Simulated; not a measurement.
# Gd2Si6Ce, PBE: a self-consistent calculation at fixed positions

Program: an electronic-structure code (development build), plane waves with its own PAW datasets. The cell is a known structure type with other elements put in, at an estimated volume. It was generated, and needn't be a real material.

## Input

Lengths are in Å, energies in eV and positions fractional. Keys for the starting density, mixing and convergence are left out.

```yaml
crystal:
  lattice:
    - [0.0, 0.0, 3.840938]
    - [4.06134, -5.14973, 1.920469]
    - [4.06134, 5.14973, -1.920469]
  atoms:
    - { symbol: Gd, position: [0.152, 0.848, 0.152] }
    - { symbol: Gd, position: [0.848, 0.152, 0.848] }
    - { symbol: Si, position: [0.33, 0.88, 0.54] }
    - { symbol: Si, position: [0.67, 0.12, 0.46] }
    - { symbol: Si, position: [0.67, 0.54, 0.88] }
    - { symbol: Si, position: [0.33, 0.46, 0.12] }
    - { symbol: Si, position: [0.5, 0.865, 0.865] }
    - { symbol: Si, position: [0.5, 0.135, 0.135] }
    - { symbol: Ce, position: [0.0, 0.5, 0.5] }
kpoints:
  mp_grid: { grid: [5, 3, 3], shift: [0.5, 0.5, 0.5] }
magnetization:
  spin_polarized: false
scf:
  occupations: { method: fermi_dirac }
  lower_state_search: "off"
hamiltonian:
  pseudopotentials: { kind: paw }
  xc: pbe
basis:
  ecutwfc: 420
```

## Result

- Free energy: -29041.5724 eV per cell, -3226.8414 eV per atom (its zero depends on the PAW datasets)
- Energy extrapolated to zero smearing: -29040.7800 eV per cell
- Valence electrons: 72
- k-points at the start of the run: 16
- Spin: not polarised

Electrons near each atom are the smooth valence density's integral over a sphere (radii in Å: Gd 1.40, Si 1.40, Ce 1.40). The spheres may overlap, only waves up to 11 Å⁻¹ are summed, and the values aren't ionic charges.

| Atom | Electrons |
|---|---|
| Gd 1 | 16.41 |
| Gd 2 | 16.41 |
| Si 3 | 3.69 |
| Si 4 | 3.69 |
| Si 5 | 3.69 |
| Si 6 | 3.69 |
| Si 7 | 4.28 |
| Si 8 | 4.28 |
| Ce 9 | 9.34 |

Long-wave Fourier components of the smooth valence density, as its integral over the cell times exp(-iG·r), in electrons:

| h k l | d, Å | Re | Im |
|---|---|---|---|
| 0 0 1 | 6.378 | 11.3 | 0.00 |
| 0 1 0 | 6.378 | 11.3 | 0.00 |
| 0 1 -1 | 5.150 | -1.67 | 0.00 |
| 0 1 1 | 4.061 | 25.5 | 0.00 |
| 1 0 0 | 3.599 | 13.3 | 0.00 |
| 1 1 -1 | 3.599 | 13.3 | 0.00 |
| 1 0 -1 | 3.472 | 17.7 | 0.00 |
| 1 1 0 | 3.472 | 17.7 | 0.00 |
| 0 0 2 | 3.189 | -0.27 | 0.00 |
| 0 2 0 | 3.189 | -0.27 | 0.00 |
| 0 1 -2 | 3.162 | -23.1 | 0.00 |
| 0 2 -1 | 3.162 | -23.1 | 0.00 |
| 1 0 1 | 2.879 | -12.9 | 0.00 |
| 1 1 -2 | 2.879 | -12.9 | 0.00 |

This state isn't known to be the ground state.
